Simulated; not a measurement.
# SmO6C3H3, PBE: a self-consistent calculation at fixed positions

Program: an electronic-structure code (development build), plane waves with its own PAW datasets. The cell matches entry 2209751 of the Crystallography Open Database, at 1.037 times its volume per atom.

## Input

Lengths are in Å, energies in eV and positions fractional. Keys for the starting density, mixing and convergence are left out.

```yaml
crystal:
  lattice:
    - [5.314735, 3.068459, 1.351409]
    - [-5.314735, 3.068459, 1.351409]
    - [0.0, -6.136928, 1.351409]
  atoms:
    - { symbol: Sm, position: [0.8458, 0.8457, 0.8458] }
    - { symbol: O, position: [0.9631, 0.5658, 0.9631] }
    - { symbol: O, position: [0.9631, 0.9631, 0.5658] }
    - { symbol: O, position: [0.5658, 0.9631, 0.9631] }
    - { symbol: O, position: [0.2575, 0.514, 0.2575] }
    - { symbol: O, position: [0.2575, 0.2575, 0.514] }
    - { symbol: O, position: [0.514, 0.2575, 0.2575] }
    - { symbol: C, position: [0.2319, 0.6942, 0.2319] }
    - { symbol: C, position: [0.2319, 0.2319, 0.6942] }
    - { symbol: C, position: [0.6942, 0.2319, 0.2319] }
    - { symbol: H, position: [0.468779, 0.984352, 0.468779] }
    - { symbol: H, position: [0.468779, 0.468779, 0.984351] }
    - { symbol: H, position: [0.984352, 0.468779, 0.468779] }
kpoints:
  mp_grid: { grid: [5, 5, 5], shift: [0.5, 0.5, 0.5] }
magnetization:
  spin_polarized: false
scf:
  occupations: { method: fermi_dirac }
  lower_state_search: "off"
hamiltonian:
  pseudopotentials: { kind: paw }
  xc: pbe
basis:
  ecutwfc: 420
```

## Result

- Free energy: -12448.1690 eV per cell, -957.5515 eV per atom (its zero depends on the PAW datasets)
- Energy extrapolated to zero smearing: -12447.8035 eV per cell
- Valence electrons: 67
- k-points at the start of the run: 39
- Spin: not polarised

Electrons near each atom are the smooth valence density's integral over a sphere (radii in Å: Sm 1.40, O 0.95, C 1.06, H 0.66). The spheres may overlap, only waves up to 11 Å⁻¹ are summed, and the values aren't ionic charges.

| Atom | Electrons |
|---|---|
| Sm 1 | 13.49 |
| O 2 | 5.97 |
| O 3 | 5.97 |
| O 4 | 5.97 |
| O 5 | 5.95 |
| O 6 | 5.95 |
| O 7 | 5.95 |
| C 8 | 5.58 |
| C 9 | 5.58 |
| C 10 | 5.58 |
| H 11 | 0.89 |
| H 12 | 0.89 |
| H 13 | 0.89 |

Long-wave Fourier components of the smooth valence density, as its integral over the cell times exp(-iG·r), in electrons:

| h k l | d, Å | Re | Im |
|---|---|---|---|
| 1 -1 0 | 5.315 | 10.5 | -0.01 |
| 0 1 -1 | 5.315 | 10.5 | 0.01 |
| 1 0 -1 | 5.315 | 10.5 | 0.00 |
| 0 0 1 | 3.710 | 4.46 | 0.34 |
| 1 0 0 | 3.710 | 4.46 | 0.34 |
| 0 1 0 | 3.710 | 4.46 | 0.34 |
| 1 -2 1 | 3.068 | -5.10 | -1.23 |
| 1 1 -2 | 3.068 | -5.10 | -1.21 |
| 2 -1 -1 | 3.068 | -5.10 | 1.21 |
| 1 -1 1 | 3.042 | -9.70 | 14.6 |
| 1 1 -1 | 3.042 | -9.71 | 14.6 |
| 1 -1 -1 | 3.042 | -9.71 | -14.6 |
| 2 -2 0 | 2.657 | 16.8 | -0.01 |
| 0 2 -2 | 2.657 | 16.8 | 0.01 |

This state isn't known to be the ground state.
